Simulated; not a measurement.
# Cu4Sc4O8, PBE +U: a self-consistent calculation at fixed positions

Program: an electronic-structure code (development build), plane waves with its own PAW datasets. The cell matches entry 4000158 of the Crystallography Open Database, at 1.001 times its volume per atom.

## Input

Lengths are in Å, energies in eV and positions fractional. Keys for the starting density, mixing and convergence are left out.

```yaml
crystal:
  lattice:
    - [1.60846338, 2.78611603, 0.0]
    - [4.82559018, -2.78611603, 0.0]
    - [0.0, 0.0, 11.41093262]
  atoms:
    - { symbol: Cu, position: [0.0, 0.3333, 0.25] }
    - { symbol: Cu, position: [0.5, 0.8333, 0.25] }
    - { symbol: Cu, position: [0.49995, 0.16665, 0.75] }
    - { symbol: Cu, position: [0.99995, 0.66665, 0.75] }
    - { symbol: Sc, position: [0.0, 0.0, 0.0] }
    - { symbol: Sc, position: [0.5, 0.5, 0.0] }
    - { symbol: Sc, position: [0.0, 0.0, 0.5] }
    - { symbol: Sc, position: [0.5, 0.5, 0.5] }
    - { symbol: O, position: [0.0, 0.3333, 0.08943] }
    - { symbol: O, position: [0.5, 0.8333, 0.08943] }
    - { symbol: O, position: [0.49995, 0.16665, 0.58943] }
    - { symbol: O, position: [0.99995, 0.66665, 0.58943] }
    - { symbol: O, position: [0.0, 0.3333, 0.41057] }
    - { symbol: O, position: [0.5, 0.8333, 0.41057] }
    - { symbol: O, position: [5.0e-05, 0.66665, 0.91057] }
    - { symbol: O, position: [0.50005, 0.16665, 0.91057] }
kpoints:
  mp_grid: { grid: [6, 3, 2], shift: [0.0, 0.5, 0.0] }
magnetization:
  spin_polarized: true
scf:
  occupations: { method: fermi_dirac }
hamiltonian:
  pseudopotentials: { kind: paw }
  xc: pbe
  hubbard: { projectors: atomic, sites: [{ species: Cu, l: d, u_eff: 6.62 }] }
basis:
  ecutwfc: 420
```

## Result

- Free energy: -39599.0649 eV per cell, -2474.9416 eV per atom (its zero depends on the PAW datasets)
- Energy extrapolated to zero smearing: -39599.0649 eV per cell
- Valence electrons: 168
- k-points at the start of the run: 20
- Spin: collinear, with every site's spin moment under 0.01 μB

Electrons near each atom are the smooth valence density's integral over a sphere (radii in Å: Cu 1.40, Sc 1.40, O 0.95). The spheres may overlap, only waves up to 11 Å⁻¹ are summed, and the values aren't ionic charges.

| Atom | Electrons |
|---|---|
| Cu 1 | 19.03 |
| Cu 2 | 19.03 |
| Cu 3 | 19.03 |
| Cu 4 | 19.03 |
| Sc 5 | 9.96 |
| Sc 6 | 9.96 |
| Sc 7 | 9.96 |
| Sc 8 | 9.96 |
| O 9 | 5.78 |
| O 10 | 5.78 |
| O 11 | 5.78 |
| O 12 | 5.78 |
| O 13 | 5.78 |
| O 14 | 5.78 |
| O 15 | 5.78 |
| O 16 | 5.78 |

Long-wave Fourier components of the smooth valence density, as its integral over the cell times exp(-iG·r), in electrons:

| h k l | d, Å | Re | Im |
|---|---|---|---|
| 0 0 2 | 5.705 | -14.2 | 0.00 |
| 0 0 4 | 2.853 | 59.6 | 0.00 |
| 1 -1 0 | 2.786 | -21.8 | 0.00 |
| 0 2 0 | 2.786 | -21.8 | -0.01 |
| 1 1 0 | 2.786 | -21.8 | -0.01 |
| 1 -1 1 | 2.707 | 63.5 | 0.00 |
| 1 -1 -1 | 2.707 | -63.5 | 0.00 |
| 0 2 1 | 2.707 | 63.5 | 0.02 |
| 0 2 -1 | 2.707 | -63.5 | -0.02 |
| 1 1 1 | 2.707 | -63.5 | -0.02 |
| 1 1 -1 | 2.707 | 63.5 | 0.02 |
| 1 -1 2 | 2.504 | 41.1 | 0.00 |
| 1 -1 -2 | 2.504 | 41.1 | 0.00 |
| 0 2 2 | 2.503 | 41.1 | 0.01 |

This state isn't known to be the ground state.
